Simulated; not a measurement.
# In8CoCe2, a composed functional: a self-consistent calculation at fixed positions

Program: an electronic-structure code (development build), plane waves with its own PAW datasets. The cell is a slab in vacuum. It was generated, and needn't be a real material.

## Input

Lengths are in Å, energies in eV and positions fractional. Keys for the starting density, mixing and convergence are left out.

```yaml
crystal:
  lattice:
    - [12.191156, 0.0, 0.0]
    - [0.142587, 4.390002, 0.0]
    - [0.0, 0.0, 19.46520329]
  atoms:
    - { symbol: In, position: [0.507768, 0.008989, 0.44412362] }
    - { symbol: In, position: [0.506852, 0.456659, 0.55884935] }
    - { symbol: In, position: [0.308448, 0.498407, 0.43975539] }
    - { symbol: In, position: [0.712606, 0.494663, 0.44038031] }
    - { symbol: Co, position: [0.008903, 0.980076, 0.56332334] }
    - { symbol: Ce, position: [0.308237, 0.975112, 0.55463097] }
    - { symbol: Ce, position: [0.692361, 0.962293, 0.55599273] }
    - { symbol: In, position: [0.127487, 0.055304, 0.44710099] }
    - { symbol: In, position: [0.125284, 0.483551, 0.54942894] }
    - { symbol: In, position: [0.887867, 0.000603, 0.43667666] }
    - { symbol: In, position: [0.879514, 0.490315, 0.55442384] }
kpoints:
  mp_grid: { grid: [2, 4, 1], shift: [0.5, 0.5, 0.0] }
magnetization:
  spin_polarized: false
scf:
  occupations: { method: fermi_dirac, width: 0.0825 }
  lower_state_search: standard
hamiltonian:
  pseudopotentials: { kind: paw }
  xc: { exchange: r2scan, correlation: pbe }
efield:
  axis: 3
  dipole_correction: true
basis:
  ecutwfc: 500
```

## Result

- Free energy: -63195.7327 eV per cell, -5745.0666 eV per atom (its zero depends on the PAW datasets)
- Energy extrapolated to zero smearing: -63195.5461 eV per cell
- Valence electrons: 145
- k-points at the start of the run: 4
- Spin: not polarised

Electrons near each atom are the smooth valence density's integral over a sphere (radii in Å: In 1.40, Co 1.39, Ce 1.40). The spheres may overlap, only waves up to 11 Å⁻¹ are summed, and the values aren't ionic charges.

| Atom | Electrons |
|---|---|
| In 1 | 11.40 |
| In 2 | 11.53 |
| In 3 | 11.43 |
| In 4 | 11.43 |
| Co 5 | 16.45 |
| Ce 6 | 9.36 |
| Ce 7 | 9.36 |
| In 8 | 11.51 |
| In 9 | 11.65 |
| In 10 | 11.39 |
| In 11 | 11.56 |

Long-wave Fourier components of the smooth valence density, as its integral over the cell times exp(-iG·r), in electrons:

| h k l | d, Å | Re | Im |
|---|---|---|---|
| 0 0 1 | 19.465 | -133 | 4.33 |
| 1 0 0 | 12.185 | 12.5 | -0.42 |
| 1 0 1 | 10.328 | -11.1 | 6.15 |
| 1 0 -1 | 10.328 | -12.0 | -4.79 |
| 0 0 2 | 9.733 | 102 | -7.80 |
| 1 0 2 | 7.604 | 8.26 | -11.5 |
| 1 0 -2 | 7.604 | 9.78 | 8.81 |
| 0 0 3 | 6.488 | -59.0 | 9.85 |
| 2 0 0 | 6.092 | 8.21 | -1.51 |
| 2 0 1 | 5.814 | -5.58 | 9.79 |
| 2 0 -1 | 5.814 | -9.37 | -6.29 |
| 1 0 3 | 5.727 | -4.38 | 15.5 |
| 1 0 -3 | 5.727 | -6.07 | -11.3 |
| 2 0 2 | 5.164 | 2.15 | -16.8 |

This state isn't known to be the ground state.
